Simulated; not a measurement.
# Ag4Yb2, LDA with spin-orbit coupling: a self-consistent calculation at fixed positions

Program: an electronic-structure code (development build), plane waves with its own PAW datasets. The cell matches entry 1509726 of the Crystallography Open Database, at 1.031 times its volume per atom.

## Input

Lengths are in Å, energies in eV and positions fractional. Keys for the starting density, mixing and convergence are left out.

```yaml
crystal:
  lattice:
    - [-2.35914522, 3.63846761, 4.13039812]
    - [2.35914522, -3.63846761, 4.13039812]
    - [2.35914522, 3.63846761, -4.13039812]
  atoms:
    - { symbol: Ag, position: [0.23, 0.17, 0.06] }
    - { symbol: Ag, position: [0.61, 0.17, 0.44] }
    - { symbol: Ag, position: [0.77, 0.83, 0.94] }
    - { symbol: Ag, position: [0.39, 0.83, 0.56] }
    - { symbol: Yb, position: [0.89, 0.64, 0.25], spin: 1, spin_axis: [0.39393, 0.60756, -0.6897] }
    - { symbol: Yb, position: [0.11, 0.36, 0.75], spin: 1, spin_axis: [0.39393, 0.60756, -0.6897] }
kpoints:
  mp_grid: { grid: [4, 5, 5], shift: [0.5, 0.5, 0.0] }
magnetization:
  noncollinear: true
  spin_orbit: true
scf:
  occupations: { method: fermi_dirac }
hamiltonian:
  pseudopotentials: { kind: paw_fr }
  xc: lda
basis:
  ecutwfc: 420
```

## Result

- Free energy: -56992.8107 eV per cell, -9498.8018 eV per atom (its zero depends on the PAW datasets)
- Energy extrapolated to zero smearing: -56992.6869 eV per cell
- Valence electrons: 124
- k-points at the start of the run: 50
- Spin: spinor wavefunctions, with every site's spin moment under 0.01 μB

Electrons near each atom are the smooth valence density's integral over a sphere (radii in Å: Ag 1.40, Yb 1.40). The spheres may overlap, only waves up to 11 Å⁻¹ are summed, and the values aren't ionic charges.

| Atom | Electrons |
|---|---|
| Ag 1 | 18.13 |
| Ag 2 | 18.13 |
| Ag 3 | 18.13 |
| Ag 4 | 18.13 |
| Yb 5 | 22.10 |
| Yb 6 | 22.10 |

Long-wave Fourier components of the smooth valence density, as its integral over the cell times exp(-iG·r), in electrons:

| h k l | d, Å | Re | Im |
|---|---|---|---|
| 0 1 -1 | 5.460 | -10.8 | 0.00 |
| 1 0 0 | 5.460 | 10.8 | 0.00 |
| 1 1 -1 | 4.130 | -39.8 | 0.00 |
| 0 1 0 | 4.097 | 4.86 | 0.00 |
| 1 0 -1 | 4.097 | 4.86 | 0.00 |
| 1 -1 1 | 3.639 | 5.43 | 0.00 |
| 0 2 -1 | 2.858 | 46.2 | 0.00 |
| 1 1 0 | 2.858 | -46.2 | 0.00 |
| 1 1 -2 | 2.858 | 46.2 | 0.00 |
| 2 0 -1 | 2.858 | -46.2 | 0.00 |
| 0 2 -2 | 2.730 | -12.5 | 0.00 |
| 2 0 0 | 2.730 | -12.5 | 0.00 |
| 0 1 -2 | 2.720 | 36.1 | 0.00 |
| 1 0 1 | 2.720 | 36.1 | 0.00 |

This state isn't known to be the ground state.
